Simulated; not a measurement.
# Cs4Sn2As4, revPBE with spin-orbit coupling: a self-consistent calculation at fixed positions

Program: an electronic-structure code (development build), plane waves with its own PAW datasets. The cell is strained, with displaced atoms. It was generated, and needn't be a real material.

## Input

Lengths are in Å, energies in eV and positions fractional. Keys for the starting density, mixing and convergence are left out.

```yaml
crystal:
  lattice:
    - [0.033931, 0.023382, 7.022757]
    - [7.327568, -3.729764, 3.534139]
    - [7.344908, 3.826944, -3.462612]
  atoms:
    - { symbol: Cs, position: [0.326834, 0.033372, 0.670555] }
    - { symbol: Cs, position: [0.668075, 0.984434, 0.305079] }
    - { symbol: Cs, position: [0.161528, 0.688025, 0.977999] }
    - { symbol: Cs, position: [0.830367, 0.314856, 0.983032] }
    - { symbol: Sn, position: [0.283401, 0.501433, 0.516762] }
    - { symbol: Sn, position: [0.697449, 0.540511, 0.458508] }
    - { symbol: As, position: [0.364574, 0.723221, 0.449577] }
    - { symbol: As, position: [0.619449, 0.263888, 0.535477] }
    - { symbol: As, position: [0.164118, 0.412915, 0.795628] }
    - { symbol: As, position: [0.795336, 0.579112, 0.200075] }
kpoints:
  mp_grid: { grid: [4, 3, 3], shift: [0.0, 0.5, 0.5] }
magnetization:
  noncollinear: true
  spin_orbit: true
scf:
  occupations: { method: gaussian, width: 0.292 }
hamiltonian:
  pseudopotentials: { kind: paw_fr }
  xc: revpbe
basis:
  ecutwfc: 420
```

## Result

- Free energy: -54234.9730 eV per cell, -5423.4973 eV per atom (its zero depends on the PAW datasets)
- Energy extrapolated to zero smearing: -54234.9672 eV per cell
- Valence electrons: 124
- k-points at the start of the run: 19
- Spin: spinor wavefunctions, with every site's spin moment under 0.01 μB

Electrons near each atom are the smooth valence density's integral over a sphere (radii in Å: Cs 1.40, Sn 1.40, As 1.40). The spheres may overlap, only waves up to 11 Å⁻¹ are summed, and the values aren't ionic charges.

| Atom | Electrons |
|---|---|
| Cs 1 | 6.71 |
| Cs 2 | 6.71 |
| Cs 3 | 6.70 |
| Cs 4 | 6.71 |
| Sn 5 | 12.56 |
| Sn 6 | 12.52 |
| As 7 | 14.66 |
| As 8 | 14.21 |
| As 9 | 13.92 |
| As 10 | 13.95 |

Long-wave Fourier components of the smooth valence density, as its integral over the cell times exp(-iG·r), in electrons:

| h k l | d, Å | Re | Im |
|---|---|---|---|
| 0 1 1 | 7.335 | 32.4 | -0.80 |
| 0 0 1 | 6.771 | -34.4 | -1.71 |
| 0 1 0 | 6.698 | -43.3 | 1.69 |
| 1 1 0 | 6.358 | 3.41 | -1.13 |
| 1 0 -1 | 6.311 | 3.51 | -2.49 |
| 1 0 0 | 5.168 | -13.4 | 0.09 |
| 1 1 -1 | 5.134 | -4.98 | 0.25 |
| 1 1 1 | 4.258 | -33.1 | -5.27 |
| 1 0 -2 | 4.210 | -28.1 | -3.66 |
| 1 2 0 | 4.202 | 18.5 | 6.49 |
| 1 -1 -1 | 4.193 | 12.3 | 2.23 |
| 0 1 2 | 4.134 | -21.6 | -2.82 |
| 0 2 1 | 4.085 | -22.8 | 4.69 |
| 1 2 1 | 4.031 | 7.42 | -1.10 |

This state isn't known to be the ground state.
